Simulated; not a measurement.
# Bi2CeBrO4, PBEsol: a self-consistent calculation at fixed positions

Program: an electronic-structure code (development build), plane waves with its own PAW datasets. The cell is a known structure type with other elements put in, then strained and with its atoms displaced. It was generated, and needn't be a real material.

## Input

Lengths are in Å, energies in eV and positions fractional. Keys for the starting density, mixing and convergence are left out.

```yaml
crystal:
  lattice:
    - [4.010529, -0.016668, 0.02543]
    - [-0.016668, 3.971248, -0.027029]
    - [0.059617, -0.063366, 9.201827]
  atoms:
    - { symbol: Bi, position: [0.492101, 0.496584, 0.720252] }
    - { symbol: Bi, position: [0.495283, 0.507366, 0.270115] }
    - { symbol: Ce, position: [0.961734, 0.023305, 0.013474] }
    - { symbol: Br, position: [0.001993, 0.987573, 0.509588] }
    - { symbol: O, position: [0.498339, 0.006109, 0.831582] }
    - { symbol: O, position: [0.009274, 0.500415, 0.855778] }
    - { symbol: O, position: [0.502753, 0.991968, 0.159529] }
    - { symbol: O, position: [0.983443, 0.495933, 0.157638] }
kpoints:
  mp_grid: { grid: [5, 5, 2], shift: [0.5, 0.5, 0.0] }
magnetization:
  spin_polarized: false
scf:
  occupations: { method: fermi_dirac }
  lower_state_search: "off"
hamiltonian:
  pseudopotentials: { kind: paw }
  xc: pbesol
basis:
  ecutwfc: 420
```

## Result

- Free energy: -35953.8382 eV per cell, -4494.2298 eV per atom (its zero depends on the PAW datasets)
- Energy extrapolated to zero smearing: -35953.7172 eV per cell
- Valence electrons: 73
- k-points at the start of the run: 26
- Spin: not polarised

Electrons near each atom are the smooth valence density's integral over a sphere (radii in Å: Bi 1.40, Ce 1.40, Br 1.40, O 0.95). The spheres may overlap, only waves up to 11 Å⁻¹ are summed, and the values aren't ionic charges.

| Atom | Electrons |
|---|---|
| Bi 1 | 12.66 |
| Bi 2 | 12.75 |
| Ce 3 | 9.37 |
| Br 4 | 6.03 |
| O 5 | 5.62 |
| O 6 | 5.60 |
| O 7 | 5.69 |
| O 8 | 5.68 |

Long-wave Fourier components of the smooth valence density, as its integral over the cell times exp(-iG·r), in electrons:

| h k l | d, Å | Re | Im |
|---|---|---|---|
| 0 0 1 | 9.201 | 12.7 | -0.70 |
| 0 0 2 | 4.600 | -16.8 | -3.05 |
| 1 0 0 | 4.010 | -9.11 | 1.03 |
| 0 1 0 | 3.971 | -8.95 | -0.45 |
| 1 0 1 | 3.693 | 6.83 | 1.22 |
| 0 1 -1 | 3.664 | 3.69 | -1.46 |
| 1 0 -1 | 3.659 | 4.64 | 2.28 |
| 0 1 1 | 3.628 | 5.21 | -0.98 |
| 0 0 3 | 3.067 | -8.87 | 0.32 |
| 1 0 2 | 3.042 | 24.8 | 1.82 |
| 0 1 -2 | 3.026 | 21.0 | 0.10 |
| 1 0 -2 | 3.004 | 22.6 | 1.18 |
| 0 1 2 | 2.986 | 20.7 | -1.25 |
| 1 -1 0 | 2.833 | 3.79 | 2.10 |

This state isn't known to be the ground state.
